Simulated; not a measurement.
# MnBa2TeO6, r2SCAN +U: a self-consistent calculation at fixed positions

Program: an electronic-structure code (development build), plane waves with its own PAW datasets. The cell matches entry 2002143 of the Crystallography Open Database, at 0.991 times its volume per atom.

## Input

Lengths are in Å, energies in eV and positions fractional. Keys for the starting density, mixing and convergence are left out.

```yaml
crystal:
  lattice:
    - [2.89966631, 1.67411988, 4.73357938]
    - [-2.89966631, 1.67411988, 4.73357938]
    - [0.0, -3.34824972, 4.73357938]
  atoms:
    - { symbol: Mn, position: [0.0, 0.0, 0.0] }
    - { symbol: Ba, position: [0.25004, 0.25004, 0.25004] }
    - { symbol: Ba, position: [0.74996, 0.74996, 0.74996] }
    - { symbol: Te, position: [0.5, 0.5, 0.5] }
    - { symbol: O, position: [0.7347, 0.7347, 0.2654] }
    - { symbol: O, position: [0.2654, 0.7347, 0.7347] }
    - { symbol: O, position: [0.7347, 0.2654, 0.7347] }
    - { symbol: O, position: [0.7346, 0.2653, 0.2653] }
    - { symbol: O, position: [0.2653, 0.2653, 0.7346] }
    - { symbol: O, position: [0.2653, 0.7346, 0.2653] }
kpoints:
  mp_grid: { grid: [4, 4, 4], shift: [0.0, 0.0, 0.0] }
magnetization:
  spin_polarized: false
scf:
  occupations: { method: fermi_dirac }
  lower_state_search: "off"
hamiltonian:
  pseudopotentials: { kind: paw }
  xc: r2scan
  hubbard:
    projectors: all-electron-ortho-atomic
    sites: [{ species: Mn, l: d, u: 5.48, j: 0.91 }]
basis:
  ecutwfc: 500
```

## Result

- Free energy: -26240.5103 eV per cell, -2624.0510 eV per atom (its zero depends on the PAW datasets)
- Energy extrapolated to zero smearing: -26240.4164 eV per cell
- Valence electrons: 87
- k-points at the start of the run: 13
- Spin: not polarised

Electrons near each atom are the smooth valence density's integral over a sphere (radii in Å: Mn 1.40, Ba 1.40, Te 1.40, O 0.95). The spheres may overlap, only waves up to 11 Å⁻¹ are summed, and the values aren't ionic charges.

| Atom | Electrons |
|---|---|
| Mn 1 | 14.20 |
| Ba 2 | 7.38 |
| Ba 3 | 7.38 |
| Te 4 | 15.36 |
| O 5 | 5.77 |
| O 6 | 5.77 |
| O 7 | 5.77 |
| O 8 | 5.77 |
| O 9 | 5.77 |
| O 10 | 5.77 |

Eigenvalues of the Hubbard occupation matrices (for one spin):

- Mn 1 3d: 0.08 0.08 0.81 0.81 0.99

Long-wave Fourier components of the smooth valence density, as its integral over the cell times exp(-iG·r), in electrons:

| h k l | d, Å | Re | Im |
|---|---|---|---|
| 0 0 1 | 4.735 | -2.73 | 0.00 |
| 0 1 0 | 4.735 | -2.73 | 0.00 |
| 1 0 0 | 4.735 | -2.73 | 0.00 |
| 1 1 1 | 4.734 | -2.69 | 0.00 |
| 1 0 1 | 4.100 | 23.2 | 0.00 |
| 1 1 0 | 4.100 | 23.2 | 0.00 |
| 0 1 1 | 4.100 | 23.2 | 0.00 |
| 0 1 -1 | 2.900 | 16.8 | 0.00 |
| 1 0 -1 | 2.900 | 16.8 | 0.00 |
| 1 -1 0 | 2.900 | 16.8 | 0.00 |
| 2 1 1 | 2.899 | 16.8 | 0.00 |
| 1 1 2 | 2.899 | 16.8 | 0.00 |
| 1 2 1 | 2.899 | 16.8 | 0.00 |
| 1 1 -1 | 2.473 | 2.19 | 0.00 |

A later search on this cell and these settings reached a state 28 meV per atom lower, so the state above isn't the ground state.
